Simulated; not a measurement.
# Au2Tl2Cl8, a composed functional: a self-consistent calculation at fixed positions

Program: an electronic-structure code (development build), plane waves with its own PAW datasets. The cell is a slab in vacuum. It was generated, and needn't be a real material.

## Input

Lengths are in Å, energies in eV and positions fractional. Keys for the starting density, mixing and convergence are left out.

```yaml
crystal:
  lattice:
    - [5.832529, 0.0, 0.0]
    - [-2.797586, 6.014124, 0.0]
    - [0.0, 0.0, 17.438791]
  atoms:
    - { symbol: Au, position: [0.207799, 0.779546, 0.451944] }
    - { symbol: Au, position: [0.555846, 0.592379, 0.158019] }
    - { symbol: Tl, position: [0.227355, 0.002225, 0.02335] }
    - { symbol: Tl, position: [0.894549, 0.171966, 0.302132] }
    - { symbol: Cl, position: [0.971237, 0.422253, 0.474307] }
    - { symbol: Cl, position: [0.686618, 0.950606, 0.132351] }
    - { symbol: Cl, position: [0.353149, 0.149016, 0.401144] }
    - { symbol: Cl, position: [0.427471, 0.280902, 0.194361] }
    - { symbol: Cl, position: [0.86693, 0.833042, 0.505244] }
    - { symbol: Cl, position: [0.20972, 0.500483, 0.081061] }
    - { symbol: Cl, position: [0.33726, 0.643904, 0.368653] }
    - { symbol: Cl, position: [0.921876, 0.73395, 0.242451] }
kpoints:
  mp_grid: { grid: [4, 3, 1], shift: [0.0, 0.0, 0.0] }
magnetization:
  spin_polarized: false
scf:
  occupations: { method: fermi_dirac }
  lower_state_search: "off"
hamiltonian:
  pseudopotentials: { kind: paw }
  xc:
    exchange: { pbe: { weight: 1.0, kappa: 0.792, mu: 0.218 } }
    correlation: lda
basis:
  ecutwfc: 420
```

## Result

- Free energy: -58334.8552 eV per cell, -4861.2379 eV per atom (its zero depends on the PAW datasets)
- Energy extrapolated to zero smearing: -58334.7980 eV per cell
- Valence electrons: 120
- k-points at the start of the run: 7
- Spin: not polarised

Electrons near each atom are the smooth valence density's integral over a sphere (radii in Å: Au 1.40, Tl 1.40, Cl 1.28). The spheres may overlap, only waves up to 11 Å⁻¹ are summed, and the values aren't ionic charges.

| Atom | Electrons |
|---|---|
| Au 1 | 18.28 |
| Au 2 | 18.42 |
| Tl 3 | 11.06 |
| Tl 4 | 11.11 |
| Cl 5 | 6.26 |
| Cl 6 | 6.34 |
| Cl 7 | 6.19 |
| Cl 8 | 6.67 |
| Cl 9 | 6.19 |
| Cl 10 | 6.26 |
| Cl 11 | 6.59 |
| Cl 12 | 6.16 |

Long-wave Fourier components of the smooth valence density, as the integral over the cell of the density times exp(-iG·r), in electrons:

| h k l | d, Å | Re | Im |
|---|---|---|---|
| 0 0 1 | 17.439 | -10.1 | -66.7 |
| 0 0 2 | 8.719 | 14.9 | -5.12 |
| 0 1 0 | 6.014 | 0.46 | 19.7 |
| 0 0 3 | 5.813 | -22.9 | -26.2 |
| 0 1 1 | 5.686 | 3.66 | -3.42 |
| 0 1 -1 | 5.686 | -6.65 | -15.7 |
| 1 0 0 | 5.288 | 0.90 | -17.7 |
| 1 -1 0 | 5.207 | 4.52 | -1.46 |
| 1 0 1 | 5.061 | -19.3 | 12.7 |
| 1 0 -1 | 5.061 | -19.1 | -2.15 |
| 1 -1 1 | 4.989 | 30.3 | -7.08 |
| 1 -1 -1 | 4.989 | 15.8 | 12.4 |
| 0 1 2 | 4.951 | 14.9 | 26.6 |
| 0 1 -2 | 4.951 | 6.53 | 3.32 |

This state isn't known to be the ground state.
